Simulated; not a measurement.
# Zn2Te2, a composed functional: a self-consistent calculation at fixed positions

Program: an electronic-structure code (development build), plane waves with its own PAW datasets. The cell is disordered. It was generated, and needn't be a real material.

## Input

Lengths are in Å, energies in eV and positions fractional. Keys for the starting density, mixing and convergence are left out.

```yaml
crystal:
  lattice:
    - [4.814008, -0.39489, 0.699049]
    - [0.215294, 4.510463, 1.111074]
    - [-0.308253, -1.150326, 5.622943]
  atoms:
    - { symbol: Zn, position: [0.617148, 0.805141, 0.785542] }
    - { symbol: Zn, position: [0.139354, 0.735388, 0.430601] }
    - { symbol: Te, position: [0.596924, 0.239525, 0.325749] }
    - { symbol: Te, position: [0.160092, 0.300889, 0.892899] }
kpoints:
  mp_grid: { grid: [4, 4, 3], shift: [0.0, 0.5, 0.5] }
magnetization:
  spin_polarized: false
scf:
  occupations: { method: fermi_dirac }
  lower_state_search: "off"
hamiltonian:
  pseudopotentials: { kind: paw }
  xc: { exchange: { slater: 0.65, rpbe: 0.35 }, correlation: pbe }
basis:
  ecutwfc: 420
```

## Result

- Free energy: -20191.7012 eV per cell, -5047.9253 eV per atom (its zero depends on the PAW datasets)
- Energy extrapolated to zero smearing: -20191.6527 eV per cell
- Valence electrons: 56
- k-points at the start of the run: 24
- Spin: not polarised

Electrons near each atom are the smooth valence density's integral over a sphere (radii in Å: Zn 1.40, Te 1.40). The spheres may overlap, only waves up to 11 Å⁻¹ are summed, and the values aren't ionic charges.

| Atom | Electrons |
|---|---|
| Zn 1 | 10.75 |
| Zn 2 | 10.75 |
| Te 3 | 13.84 |
| Te 4 | 13.83 |

Long-wave Fourier components of the smooth valence density, as the integral over the cell of the density times exp(-iG·r), in electrons:

| h k l | d, Å | Re | Im |
|---|---|---|---|
| 0 0 1 | 5.713 | -2.93 | 2.31 |
| 1 0 0 | 4.854 | -4.63 | -4.44 |
| 0 1 0 | 4.647 | -0.59 | -4.72 |
| 1 0 1 | 3.904 | 4.40 | 0.18 |
| 0 1 1 | 3.672 | -9.34 | -8.86 |
| 0 1 -1 | 3.541 | 6.13 | -9.96 |
| 1 0 -1 | 3.524 | -0.43 | -4.40 |
| 1 -1 0 | 3.361 | -3.85 | 3.10 |
| 1 1 0 | 3.353 | -6.18 | 8.36 |
| 1 1 1 | 3.024 | -1.44 | -31.3 |
| 1 -1 1 | 2.955 | -6.19 | 29.4 |
| 0 0 2 | 2.856 | -5.29 | 25.7 |
| 1 -1 -1 | 2.842 | 33.3 | 0.12 |
| 1 1 -1 | 2.775 | -29.2 | 7.47 |

This state isn't known to be the ground state.
